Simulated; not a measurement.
# Er4Zn4P6, r2SCAN: a self-consistent calculation at fixed positions

Program: an electronic-structure code (development build), plane waves with its own PAW datasets. The cell is a known structure type with other elements put in, at an estimated volume. It was generated, and needn't be a real material.

## Input

Lengths are in Å, energies in eV and positions fractional. Keys for the starting density, mixing and convergence are left out.

```yaml
crystal:
  lattice:
    - [0.0, 4.057868, 0.0]
    - [7.693568, -2.028934, 0.0]
    - [-0.980783, 2.028934, -9.148047]
  atoms:
    - { symbol: Er, position: [0.26694, 0.86979, 0.33591] }
    - { symbol: Er, position: [0.73306, 0.13021, 0.66409] }
    - { symbol: Er, position: [0.39248, 0.73675, 0.95179] }
    - { symbol: Er, position: [0.60752, 0.26325, 0.04821] }
    - { symbol: Zn, position: [0.03802, 0.76172, 0.68568] }
    - { symbol: Zn, position: [0.96198, 0.23828, 0.31432] }
    - { symbol: Zn, position: [0.4113, 0.4737, 0.6511] }
    - { symbol: Zn, position: [0.5887, 0.5263, 0.3489] }
    - { symbol: P, position: [0.07517, 0.02567, 0.87533] }
    - { symbol: P, position: [0.92483, 0.97433, 0.12467] }
    - { symbol: P, position: [0.15194, 0.50662, 0.20274] }
    - { symbol: P, position: [0.84806, 0.49338, 0.79726] }
    - { symbol: P, position: [0.3892, 0.23654, 0.45814] }
    - { symbol: P, position: [0.6108, 0.76346, 0.54186] }
kpoints:
  mp_grid: { grid: [5, 3, 2], shift: [0.0, 0.5, 0.0] }
magnetization:
  spin_polarized: false
scf:
  occupations: { method: fermi_dirac }
  lower_state_search: standard
hamiltonian:
  pseudopotentials: { kind: paw }
  xc: r2scan
basis:
  ecutwfc: 500
```

## Result

- Free energy: -66258.3519 eV per cell, -4732.7394 eV per atom (its zero depends on the PAW datasets)
- Energy extrapolated to zero smearing: -66257.5985 eV per cell
- Valence electrons: 166
- k-points at the start of the run: 16
- Spin: not polarised

Electrons near each atom are the smooth valence density's integral over a sphere (radii in Å: Er 1.40, Zn 1.40, P 1.39). The spheres may overlap, only waves up to 11 Å⁻¹ are summed, and the values aren't ionic charges.

| Atom | Electrons |
|---|---|
| Er 1 | 19.97 |
| Er 2 | 19.97 |
| Er 3 | 19.93 |
| Er 4 | 19.93 |
| Zn 5 | 11.44 |
| Zn 6 | 11.44 |
| Zn 7 | 11.41 |
| Zn 8 | 11.41 |
| P 9 | 4.58 |
| P 10 | 4.58 |
| P 11 | 4.65 |
| P 12 | 4.65 |
| P 13 | 4.71 |
| P 14 | 4.71 |

Long-wave Fourier components of the smooth valence density, as its integral over the cell times exp(-iG·r), in electrons:

| h k l | d, Å | Re | Im |
|---|---|---|---|
| 0 0 1 | 9.148 | -3.70 | 0.00 |
| 0 1 0 | 7.650 | 4.49 | 0.00 |
| 0 1 -1 | 6.203 | 2.56 | 0.00 |
| 0 1 1 | 5.583 | -7.23 | 0.00 |
| 0 0 2 | 4.574 | -7.70 | 0.00 |
| 0 1 -2 | 4.124 | 23.7 | 0.00 |
| 1 0 0 | 3.857 | -23.4 | 0.00 |
| 1 -1 1 | 3.857 | -23.4 | 0.00 |
| 0 2 0 | 3.825 | -30.4 | 0.00 |
| 1 0 1 | 3.814 | -25.8 | 0.00 |
| 1 -1 0 | 3.814 | -25.8 | 0.00 |
| 0 1 2 | 3.753 | -28.6 | 0.00 |
| 0 2 -1 | 3.671 | -45.2 | 0.00 |
| 0 2 1 | 3.402 | -0.77 | 0.00 |

This state isn't known to be the ground state.
